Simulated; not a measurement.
# O4Os2, a composed functional: a self-consistent calculation at fixed positions

Program: an electronic-structure code (development build), plane waves with its own PAW datasets. The cell is strained, with displaced atoms. It was generated, and needn't be a real material.

## Input

Lengths are in Å, energies in eV and positions fractional. Keys for the starting density, mixing and convergence are left out.

```yaml
crystal:
  lattice:
    - [4.562626, 0.00151, 0.00874]
    - [0.00151, 4.49489, -0.008288]
    - [0.006181, -0.005862, 3.190426]
  atoms:
    - { symbol: O, position: [0.328788, 0.279918, 0.979303] }
    - { symbol: O, position: [0.207677, 0.782808, 0.504447] }
    - { symbol: O, position: [0.76619, 0.699983, 0.014581] }
    - { symbol: O, position: [0.824571, 0.193905, 0.447459] }
    - { symbol: Os, position: [0.007877, 0.005851, 0.997045] }
    - { symbol: Os, position: [0.492117, 0.558207, 0.515675] }
kpoints:
  mp_grid: { grid: [4, 4, 6], shift: [0.5, 0.5, 0.0] }
magnetization:
  spin_polarized: false
scf:
  occupations: { method: fermi_dirac }
  lower_state_search: "off"
hamiltonian:
  pseudopotentials: { kind: paw }
  xc: { exchange: { rpbe: 0.84, slater: 0.16 }, correlation: lda }
basis:
  ecutwfc: 420
```

## Result

- Free energy: -25141.2848 eV per cell, -4190.2141 eV per atom (its zero depends on the PAW datasets)
- Energy extrapolated to zero smearing: -25141.2234 eV per cell
- Valence electrons: 56
- k-points at the start of the run: 48
- Spin: not polarised

Electrons near each atom are the smooth valence density's integral over a sphere (radii in Å: O 0.95, Os 1.40). The spheres may overlap, only waves up to 11 Å⁻¹ are summed, and the values aren't ionic charges.

| Atom | Electrons |
|---|---|
| O 1 | 5.74 |
| O 2 | 6.05 |
| O 3 | 5.88 |
| O 4 | 5.78 |
| Os 5 | 15.86 |
| Os 6 | 15.60 |

Long-wave Fourier components of the smooth valence density, as its integral over the cell times exp(-iG·r), in electrons:

| h k l | d, Å | Re | Im |
|---|---|---|---|
| 1 0 0 | 4.563 | 1.77 | -0.94 |
| 0 1 0 | 4.495 | 1.07 | 3.79 |
| 1 1 0 | 3.203 | 19.6 | -2.07 |
| 1 -1 0 | 3.201 | 19.6 | 1.83 |
| 0 0 1 | 3.190 | 0.29 | -0.08 |
| 1 0 1 | 2.619 | 13.3 | -0.52 |
| 1 0 -1 | 2.610 | 8.99 | 2.41 |
| 0 1 -1 | 2.606 | 11.5 | -2.50 |
| 0 1 1 | 2.597 | 9.93 | -4.42 |
| 2 0 0 | 2.281 | 2.33 | 4.76 |
| 1 -1 1 | 2.266 | 13.0 | -4.52 |
| 1 1 1 | 2.260 | -12.8 | 2.68 |
| 1 1 -1 | 2.260 | -12.2 | 3.42 |
| 1 -1 -1 | 2.254 | 11.8 | -7.54 |

This state isn't known to be the ground state.
